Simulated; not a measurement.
# O4CaGeLi2, PBE: a self-consistent calculation at fixed positions

Program: an electronic-structure code (development build), plane waves with its own PAW datasets. The cell matches entry 1529969 of the Crystallography Open Database, at 1.005 times its volume per atom.

## Input

Lengths are in Å, energies in eV and positions fractional. Keys for the starting density, mixing and convergence are left out.

```yaml
crystal:
  lattice:
    - [-2.574716, 2.574716, 3.302908]
    - [2.574716, -2.574716, 3.302908]
    - [2.574716, 2.574716, -3.302908]
  atoms:
    - { symbol: O, position: [0.348, 0.348, 0.398] }
    - { symbol: O, position: [0.652, 0.05, 0.0] }
    - { symbol: O, position: [0.95, 0.95, 0.602] }
    - { symbol: O, position: [0.05, 0.652, 0.0] }
    - { symbol: Ca, position: [0.5, 0.5, 0.0] }
    - { symbol: Ge, position: [0.0, 0.0, 0.0] }
    - { symbol: Li, position: [0.75, 0.25, 0.5] }
    - { symbol: Li, position: [0.25, 0.75, 0.5] }
kpoints:
  mp_grid: { grid: [5, 5, 5], shift: [0.5, 0.5, 0.5] }
magnetization:
  spin_polarized: false
scf:
  occupations: { method: fermi_dirac, width: 0.1291 }
  lower_state_search: "off"
hamiltonian:
  pseudopotentials: { kind: paw }
  xc: pbe
basis:
  ecutwfc: 420
```

## Result

- Free energy: -8799.0001 eV per cell, -1099.8750 eV per atom (its zero depends on the PAW datasets)
- Energy extrapolated to zero smearing: -8799.0001 eV per cell
- Valence electrons: 54
- k-points at the start of the run: 18
- Spin: not polarised

Electrons near each atom are the smooth valence density's integral over a sphere (radii in Å: O 0.95, Ca 1.40, Ge 1.40, Li 1.40). The spheres may overlap, only waves up to 11 Å⁻¹ are summed, and the values aren't ionic charges.

| Atom | Electrons |
|---|---|
| O 1 | 5.77 |
| O 2 | 5.77 |
| O 3 | 5.77 |
| O 4 | 5.77 |
| Ca 5 | 8.51 |
| Ge 6 | 15.17 |
| Li 7 | 3.71 |
| Li 8 | 3.71 |

Long-wave Fourier components of the smooth valence density, as its integral over the cell times exp(-iG·r), in electrons:

| h k l | d, Å | Re | Im |
|---|---|---|---|
| 0 1 0 | 4.061 | 7.90 | 0.00 |
| 0 1 -1 | 4.061 | 7.90 | 0.00 |
| 1 0 0 | 4.061 | 7.90 | 0.00 |
| 1 0 -1 | 4.061 | 7.90 | 0.00 |
| 0 0 1 | 3.641 | 14.8 | 0.00 |
| 1 -1 0 | 3.641 | 14.8 | 0.00 |
| 1 1 -1 | 3.303 | 6.29 | 0.00 |
| 1 -1 1 | 2.575 | 4.05 | 0.00 |
| 1 -1 -1 | 2.575 | 4.05 | 0.00 |
| 0 2 -1 | 2.446 | 16.1 | -13.4 |
| 1 1 0 | 2.446 | 16.1 | 13.4 |
| 1 1 -2 | 2.446 | 16.1 | 13.4 |
| 2 0 -1 | 2.446 | 16.1 | -13.4 |
| 0 1 1 | 2.175 | 1.71 | 6.25 |

This state isn't known to be the ground state.
